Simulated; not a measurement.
# Tl4Ca2O8, PBE: a self-consistent calculation at fixed positions

Program: an electronic-structure code (development build), plane waves with its own PAW datasets. The cell matches entry 1000379 of the Crystallography Open Database, at 0.972 times its volume per atom.

## Input

Lengths are in Å, energies in eV and positions fractional. Keys for the starting density, mixing and convergence are left out.

```yaml
crystal:
  lattice:
    - [3.294484, 0.0, 0.0]
    - [1.647242, -5.4596, 0.0]
    - [0.0, 0.0, -10.381264]
  atoms:
    - { symbol: Tl, position: [0.3652, 0.2696, 0.9275] }
    - { symbol: Tl, position: [0.6348, 0.7304, 0.4275] }
    - { symbol: Tl, position: [0.6348, 0.7304, 0.0725] }
    - { symbol: Tl, position: [0.3652, 0.2696, 0.5725] }
    - { symbol: Ca, position: [0.1076, 0.7848, 0.75] }
    - { symbol: Ca, position: [0.8924, 0.2152, 0.25] }
    - { symbol: O, position: [0.287, 0.426, 0.372] }
    - { symbol: O, position: [0.713, 0.574, 0.872] }
    - { symbol: O, position: [0.713, 0.574, 0.628] }
    - { symbol: O, position: [0.287, 0.426, 0.128] }
    - { symbol: O, position: [0.0, 0.0, 0.0] }
    - { symbol: O, position: [0.0, 0.0, 0.5] }
    - { symbol: O, position: [0.461, 0.078, 0.75] }
    - { symbol: O, position: [0.539, 0.922, 0.25] }
kpoints:
  mp_grid: { grid: [6, 4, 2], shift: [0.0, 0.0, 0.5] }
magnetization:
  spin_polarized: false
scf:
  occupations: { method: fermi_dirac }
  lower_state_search: "off"
hamiltonian:
  pseudopotentials: { kind: paw }
  xc: pbe
basis:
  ecutwfc: 420
```

## Result

- Free energy: -53947.5432 eV per cell, -3853.3959 eV per atom (its zero depends on the PAW datasets)
- Energy extrapolated to zero smearing: -53947.5403 eV per cell
- Valence electrons: 120
- k-points at the start of the run: 14
- Spin: not polarised

Electrons near each atom are the smooth valence density's integral over a sphere (radii in Å: Tl 1.40, Ca 1.40, O 0.95). The spheres may overlap, only waves up to 11 Å⁻¹ are summed, and the values aren't ionic charges.

| Atom | Electrons |
|---|---|
| Tl 1 | 11.34 |
| Tl 2 | 11.34 |
| Tl 3 | 11.34 |
| Tl 4 | 11.34 |
| Ca 5 | 8.67 |
| Ca 6 | 8.67 |
| O 7 | 5.59 |
| O 8 | 5.59 |
| O 9 | 5.59 |
| O 10 | 5.59 |
| O 11 | 5.60 |
| O 12 | 5.60 |
| O 13 | 5.68 |
| O 14 | 5.68 |

Long-wave Fourier components of the smooth valence density, as its integral over the cell times exp(-iG·r), in electrons:

| h k l | d, Å | Re | Im |
|---|---|---|---|
| 0 1 0 | 5.460 | -0.53 | 0.00 |
| 0 0 2 | 5.191 | 8.21 | 0.00 |
| 0 1 1 | 4.832 | 0.24 | 0.00 |
| 0 1 -1 | 4.832 | -0.24 | 0.00 |
| 0 1 2 | 3.762 | -3.64 | 0.00 |
| 0 1 -2 | 3.762 | -3.64 | 0.00 |
| 1 0 0 | 3.154 | -13.9 | 0.00 |
| 1 1 0 | 3.154 | -13.9 | 0.00 |
| 1 0 1 | 3.018 | 5.73 | 0.00 |
| 1 0 -1 | 3.018 | -5.73 | 0.00 |
| 1 1 1 | 3.018 | -5.73 | 0.00 |
| 1 1 -1 | 3.018 | 5.73 | 0.00 |
| 0 1 3 | 2.923 | 27.4 | 0.00 |
| 0 1 -3 | 2.923 | -27.4 | 0.00 |

This state isn't known to be the ground state.
